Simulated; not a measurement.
# Cs2ZnCl3F6Nb, PBE: a self-consistent calculation at fixed positions

Program: an electronic-structure code (development build), plane waves with its own PAW datasets. The cell is a stack of two films. It was generated, and needn't be a real material.

## Input

Lengths are in Å, energies in eV and positions fractional. Keys for the starting density, mixing and convergence are left out.

```yaml
crystal:
  lattice:
    - [5.192672, -0.002724, -0.000876]
    - [-0.277745, 5.176341, 0.000417]
    - [-0.001923, 0.000817, 11.400795]
  atoms:
    - { symbol: Cs, position: [0.030876, 0.714865, 0.104528] }
    - { symbol: Zn, position: [0.486346, 0.203946, 0.323082] }
    - { symbol: Cl, position: [0.525032, 0.71283, 0.317295] }
    - { symbol: Cl, position: [0.043317, 0.226225, 0.309845] }
    - { symbol: Cl, position: [0.485139, 0.204033, 0.114858] }
    - { symbol: Cs, position: [0.198246, 0.278673, 0.831126] }
    - { symbol: F, position: [0.740639, 0.565364, 0.947656] }
    - { symbol: F, position: [0.487996, 0.981919, 0.512414] }
    - { symbol: F, position: [0.578394, 0.569887, 0.63035] }
    - { symbol: F, position: [0.626381, 0.012731, 0.740938] }
    - { symbol: F, position: [0.051336, 0.743351, 0.689041] }
    - { symbol: F, position: [0.959236, 0.146565, 0.557129] }
    - { symbol: Nb, position: [0.762171, 0.88362, 0.593833] }
kpoints:
  mp_grid: { grid: [4, 4, 2], shift: [0.0, 0.0, 0.5] }
magnetization:
  spin_polarized: true
scf:
  occupations: { method: fermi_dirac, width: 0.0121 }
hamiltonian:
  pseudopotentials: { kind: paw }
  xc: pbe
basis:
  ecutwfc: 420
```

## Result

- Free energy: -27311.9854 eV per cell, -2100.9220 eV per atom (its zero depends on the PAW datasets)
- Energy extrapolated to zero smearing: -27311.9854 eV per cell
- Valence electrons: 106
- k-points at the start of the run: 16
- Spin: collinear, with every site's spin moment under 0.01 μB

Electrons near each atom are the smooth valence density's integral over a sphere (radii in Å: Cs 1.40, Zn 1.40, Cl 1.28, F 0.96, Nb 1.40). The spheres may overlap, only waves up to 11 Å⁻¹ are summed, and the values aren't ionic charges.

| Atom | Electrons |
|---|---|
| Cs 1 | 6.73 |
| Zn 2 | 10.97 |
| Cl 3 | 6.18 |
| Cl 4 | 6.22 |
| Cl 5 | 6.20 |
| Cs 6 | 6.69 |
| F 7 | 6.65 |
| F 8 | 6.78 |
| F 9 | 6.72 |
| F 10 | 6.67 |
| F 11 | 6.68 |
| F 12 | 6.83 |
| Nb 13 | 12.64 |

Long-wave Fourier components of the smooth valence density, as its integral over the cell times exp(-iG·r), in electrons:

| h k l | d, Å | Re | Im |
|---|---|---|---|
| 0 0 1 | 11.401 | -19.1 | 5.16 |
| 0 0 2 | 5.700 | -6.79 | -12.4 |
| 1 0 0 | 5.185 | -12.2 | 14.3 |
| 0 1 0 | 5.176 | 13.3 | -1.78 |
| 1 0 -1 | 4.720 | 17.8 | -16.7 |
| 1 0 1 | 4.719 | -3.25 | 2.54 |
| 0 1 1 | 4.713 | -33.0 | 1.24 |
| 0 1 -1 | 4.713 | -4.82 | -3.24 |
| 1 0 -2 | 3.836 | -5.95 | 16.4 |
| 1 0 2 | 3.835 | 13.7 | 0.51 |
| 0 1 2 | 3.832 | 17.4 | -1.22 |
| 0 1 -2 | 3.832 | -17.6 | 12.4 |
| 0 0 3 | 3.800 | 16.6 | 12.1 |
| 1 -1 0 | 3.767 | 7.14 | -3.22 |

This state isn't known to be the ground state.
